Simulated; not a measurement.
# PdZn, r2SCAN0: a self-consistent calculation at fixed positions

Program: an electronic-structure code (development build), plane waves with its own PAW datasets. The cell is a known structure type with other elements put in, at an estimated volume. It was generated, and needn't be a real material.

## Input

Lengths are in Å, energies in eV and positions fractional. Keys for the starting density, mixing and convergence are left out.

```yaml
crystal:
  lattice:
    - [0.0, 2.511524, 2.511524]
    - [2.511524, 0.0, 2.511524]
    - [2.511524, 2.511524, 0.0]
  atoms:
    - { symbol: Pd, position: [0.25, 0.25, 0.25], spin: 1.0 }
    - { symbol: Zn, position: [0.0, 0.0, 0.0] }
kpoints:
  mp_grid: { grid: [4, 4, 4], shift: [0, 0, 0] }
magnetization:
  spin_polarized: true
scf:
  occupations: { method: fermi_dirac, width: 0.049 }
hamiltonian:
  pseudopotentials: { kind: paw }
  xc: r2scan0
basis:
  ecutwfc: 500
```

## Result

The hybrid ran on the mesh above. Its free energy and density were then corrected to a 6×6×6 mesh, by adding the change that an r2SCAN run showed between the two meshes.

- Free energy: -10307.0349 eV per cell, -5153.5174 eV per atom (its zero depends on the PAW datasets)
- Valence electrons: 30
- k-points at the start of the run: 8
- Spin: collinear, with every site's spin moment under 0.01 μB

Electrons near each atom are the smooth valence density's integral over a sphere (radii in Å: Pd 1.40, Zn 1.40). The spheres may overlap, only waves up to 11 Å⁻¹ are summed, and the values aren't ionic charges.

| Atom | Electrons |
|---|---|
| Pd 1 | 17.87 |
| Zn 2 | 12.47 |

Long-wave Fourier components of the smooth valence density, as its integral over the cell times exp(-iG·r), in electrons:

| h k l | d, Å | Re | Im |
|---|---|---|---|
| 0 0 1 | 2.900 | 8.29 | -11.4 |
| 0 1 0 | 2.900 | 8.29 | -11.4 |
| 1 0 0 | 2.900 | 8.29 | -11.4 |
| 1 1 1 | 2.900 | 8.29 | 11.4 |
| 0 1 1 | 2.511 | -2.36 | 0.00 |
| 1 0 1 | 2.511 | -2.36 | 0.00 |
| 1 1 0 | 2.511 | -2.36 | 0.00 |
| 1 2 1 | 1.776 | 11.9 | 0.00 |
| 2 1 1 | 1.776 | 11.9 | 0.00 |
| 0 1 -1 | 1.776 | 11.9 | 0.00 |
| 1 0 -1 | 1.776 | 11.9 | 0.00 |
| 1 1 2 | 1.776 | 11.9 | 0.00 |
| 1 -1 0 | 1.776 | 11.9 | 0.00 |
| 0 1 2 | 1.514 | 4.90 | 4.31 |

This state isn't known to be the ground state.
